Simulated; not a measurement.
# CuI4, r2SCAN +U with spin-orbit coupling: a self-consistent calculation at fixed positions

Program: an electronic-structure code (development build), plane waves with its own PAW datasets. The cell is a known structure type with other elements put in, at an estimated volume. It was generated, and needn't be a real material.

## Input

Lengths are in Å, energies in eV and positions fractional. Keys for the starting density, mixing and convergence are left out.

```yaml
crystal:
  lattice:
    - [5.934369, 0.0, 0.0]
    - [0.0, 5.934369, 0.0]
    - [0.0, 0.0, 5.934369]
  atoms:
    - { symbol: Cu, position: [0.0, 0.0, 0.0], spin: 1, spin_axis: [0.0, 0.0, 1.0] }
    - { symbol: I, position: [0.25, 0.25, 0.25] }
    - { symbol: I, position: [0.75, 0.75, 0.25] }
    - { symbol: I, position: [0.25, 0.75, 0.75] }
    - { symbol: I, position: [0.75, 0.25, 0.75] }
kpoints:
  mp_grid: { grid: [3, 3, 3], shift: [0.0, 0.0, 0.0] }
magnetization:
  noncollinear: true
  spin_orbit: true
scf:
  occupations: { method: fermi_dirac }
hamiltonian:
  pseudopotentials: { kind: paw_fr }
  xc: r2scan
  hubbard:
    projectors: all-electron-ortho-atomic
    sites: [{ species: Cu, l: d, u_eff: 4.96 }]
basis:
  ecutwfc: 500
```

## Result

- Free energy: -36692.6938 eV per cell, -7338.5388 eV per atom (its zero depends on the PAW datasets)
- Energy extrapolated to zero smearing: -36692.5842 eV per cell
- Valence electrons: 87
- k-points at the start of the run: 7
- Spin: spinor wavefunctions, with every site's spin moment under 0.01 μB

Electrons near each atom are the smooth valence density's integral over a sphere (radii in Å: Cu 1.40, I 1.40). The spheres may overlap, only waves up to 11 Å⁻¹ are summed, and the values aren't ionic charges.

| Atom | Electrons |
|---|---|
| Cu 1 | 18.49 |
| I 2 | 14.97 |
| I 3 | 14.97 |
| I 4 | 14.97 |
| I 5 | 14.97 |

Eigenvalues of the Hubbard occupation matrices (spin and orbital together):

- Cu 1 3d: 0.96 0.96 0.96 0.96 0.99 0.99 0.99 0.99 0.99 0.99

Long-wave Fourier components of the smooth valence density, as its integral over the cell times exp(-iG·r), in electrons:

| h k l | d, Å | Re | Im |
|---|---|---|---|
| 0 0 1 | 5.934 | 17.6 | 0.00 |
| 0 1 0 | 5.934 | 17.6 | 0.00 |
| 1 0 0 | 5.934 | 17.6 | 0.00 |
| 0 1 1 | 4.196 | 16.3 | 0.00 |
| 0 1 -1 | 4.196 | 16.3 | 0.00 |
| 1 0 1 | 4.196 | 16.3 | 0.00 |
| 1 0 -1 | 4.196 | 16.3 | 0.00 |
| 1 1 0 | 4.196 | 16.3 | 0.00 |
| 1 -1 0 | 4.196 | 16.3 | 0.00 |
| 1 1 1 | 3.426 | 15.4 | 44.6 |
| 1 1 -1 | 3.426 | 15.4 | -44.6 |
| 1 -1 1 | 3.426 | 15.4 | -44.6 |
| 1 -1 -1 | 3.426 | 15.4 | 44.6 |
| 0 0 2 | 2.967 | -25.4 | 0.00 |

This state isn't known to be the ground state.
